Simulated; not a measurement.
# Rh4Si4, PBE: a self-consistent calculation at fixed positions

Program: an electronic-structure code (development build), plane waves with its own PAW datasets. The cell is a known structure type with other elements put in, at an estimated volume. It was generated, and needn't be a real material.

## Input

Lengths are in Å, energies in eV and positions fractional. Keys for the starting density, mixing and convergence are left out.

```yaml
crystal:
  lattice:
    - [6.298176, 0.0, 0.0]
    - [0.0, 5.540062, 0.0]
    - [0.0, 0.0, 3.158808]
  atoms:
    - { symbol: Rh, position: [0.202, 0.007, 0.25], spin: 1, spin_axis: [-0.54246, -0.69082, -0.47802] }
    - { symbol: Rh, position: [0.798, 0.993, 0.75], spin: 1, spin_axis: [0.69869, 0.12318, -0.70474] }
    - { symbol: Rh, position: [0.702, 0.493, 0.75], spin: 1, spin_axis: [-0.85897, -0.08491, -0.50493] }
    - { symbol: Rh, position: [0.298, 0.507, 0.25], spin: 1, spin_axis: [0.31146, 0.44123, 0.84161] }
    - { symbol: Si, position: [0.564, 0.191, 0.25] }
    - { symbol: Si, position: [0.436, 0.809, 0.75] }
    - { symbol: Si, position: [0.064, 0.309, 0.75] }
    - { symbol: Si, position: [0.936, 0.691, 0.25] }
kpoints:
  mp_grid: { grid: [3, 3, 6], shift: [0.5, 0.5, 0.0] }
magnetization:
  noncollinear: true
  spin_orbit: false
scf:
  occupations: { method: fermi_dirac }
hamiltonian:
  pseudopotentials: { kind: paw }
  xc: pbe
basis:
  ecutwfc: 420
```

## Result

- Free energy: -28161.2551 eV per cell, -3520.1569 eV per atom (its zero depends on the PAW datasets)
- Energy extrapolated to zero smearing: -28161.1978 eV per cell
- Valence electrons: 84
- k-points at the start of the run: 36
- Spin: spinor wavefunctions, with every site's spin moment under 0.01 μB

Electrons near each atom are the smooth valence density's integral over a sphere (radii in Å: Rh 1.40, Si 1.40). The spheres may overlap, only waves up to 11 Å⁻¹ are summed, and the values aren't ionic charges.

| Atom | Electrons |
|---|---|
| Rh 1 | 16.65 |
| Rh 2 | 16.65 |
| Rh 3 | 16.65 |
| Rh 4 | 16.65 |
| Si 5 | 3.84 |
| Si 6 | 3.84 |
| Si 7 | 3.84 |
| Si 8 | 3.84 |

Long-wave Fourier components of the smooth valence density, as its integral over the cell times exp(-iG·r), in electrons:

| h k l | d, Å | Re | Im |
|---|---|---|---|
| 1 1 0 | 4.160 | 13.0 | 0.00 |
| 1 -1 0 | 4.160 | 13.0 | 0.00 |
| 2 0 0 | 3.149 | -33.4 | 0.00 |
| 1 0 1 | 2.824 | -37.4 | 0.00 |
| 1 0 -1 | 2.824 | 37.4 | 0.00 |
| 0 2 0 | 2.770 | 37.3 | 0.00 |
| 2 1 0 | 2.738 | -2.97 | 0.00 |
| 2 -1 0 | 2.738 | 2.97 | 0.00 |
| 1 2 0 | 2.536 | -2.46 | 0.00 |
| 1 -2 0 | 2.536 | 2.46 | 0.00 |
| 1 1 1 | 2.516 | 1.37 | 0.00 |
| 1 1 -1 | 2.516 | -1.37 | 0.00 |
| 1 -1 1 | 2.516 | -1.37 | 0.00 |
| 1 -1 -1 | 2.516 | 1.37 | 0.00 |

This state isn't known to be the ground state.
